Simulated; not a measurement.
# I4Cu2Hg, a composed functional: a self-consistent calculation at fixed positions

Program: an electronic-structure code (development build), plane waves with its own PAW datasets. The cell is strained, with displaced atoms. It was generated, and needn't be a real material.

## Input

Lengths are in Å, energies in eV and positions fractional. Keys for the starting density, mixing and convergence are left out.

```yaml
crystal:
  lattice:
    - [0.021213, 6.109215, 0.001621]
    - [6.229738, 0.021213, 0.002495]
    - [3.122968, 3.063584, -6.100717]
  atoms:
    - { symbol: I, position: [0.373236, 0.429226, 0.753668] }
    - { symbol: I, position: [0.632236, 0.143691, 0.247114] }
    - { symbol: I, position: [0.841349, 0.833356, 0.760065] }
    - { symbol: I, position: [0.114222, 0.599447, 0.26317] }
    - { symbol: Cu, position: [0.748379, 0.221674, 0.51992] }
    - { symbol: Cu, position: [0.238423, 0.753576, 0.490493] }
    - { symbol: Hg, position: [0.012713, 0.001908, 0.014068] }
kpoints:
  mp_grid: { grid: [4, 3, 3], shift: [0.5, 0.0, 0.5] }
magnetization:
  spin_polarized: false
scf:
  occupations: { method: fermi_dirac }
  lower_state_search: "off"
hamiltonian:
  pseudopotentials: { kind: paw }
  xc: { exchange: r2scan, correlation: pbesol }
basis:
  ecutwfc: 500
```

## Result

- Free energy: -57266.5794 eV per cell, -8180.9399 eV per atom (its zero depends on the PAW datasets)
- Energy extrapolated to zero smearing: -57266.5793 eV per cell
- Valence electrons: 126
- k-points at the start of the run: 18
- Spin: not polarised

Electrons near each atom are the smooth valence density's integral over a sphere (radii in Å: I 1.40, Cu 1.40, Hg 1.40). The spheres may overlap, only waves up to 11 Å⁻¹ are summed, and the values aren't ionic charges.

| Atom | Electrons |
|---|---|
| I 1 | 15.13 |
| I 2 | 15.16 |
| I 3 | 15.15 |
| I 4 | 15.17 |
| Cu 5 | 18.32 |
| Cu 6 | 18.35 |
| Hg 7 | 18.56 |

Long-wave Fourier components of the smooth valence density, as the integral over the cell of the density times exp(-iG·r), in electrons:

| h k l | d, Å | Re | Im |
|---|---|---|---|
| 0 0 1 | 6.103 | -17.3 | -0.34 |
| 0 1 0 | 5.551 | 12.0 | 3.45 |
| 0 1 1 | 5.547 | 8.86 | -5.06 |
| 1 0 0 | 5.464 | 16.9 | 1.64 |
| 1 0 1 | 5.462 | 11.1 | -4.70 |
| 1 1 1 | 4.377 | -16.0 | -6.37 |
| 1 -1 0 | 4.347 | -17.8 | 4.23 |
| 1 1 0 | 3.558 | 42.8 | 46.2 |
| 1 1 2 | 3.555 | 43.5 | -46.5 |
| 1 -1 1 | 3.541 | 42.8 | 40.7 |
| 1 -1 -1 | 3.540 | 50.0 | -44.9 |
| 0 1 -1 | 3.408 | 15.8 | 2.57 |
| 0 1 2 | 3.405 | 14.9 | -6.56 |
| 1 0 -1 | 3.387 | 15.2 | 3.97 |

This state isn't known to be the ground state.
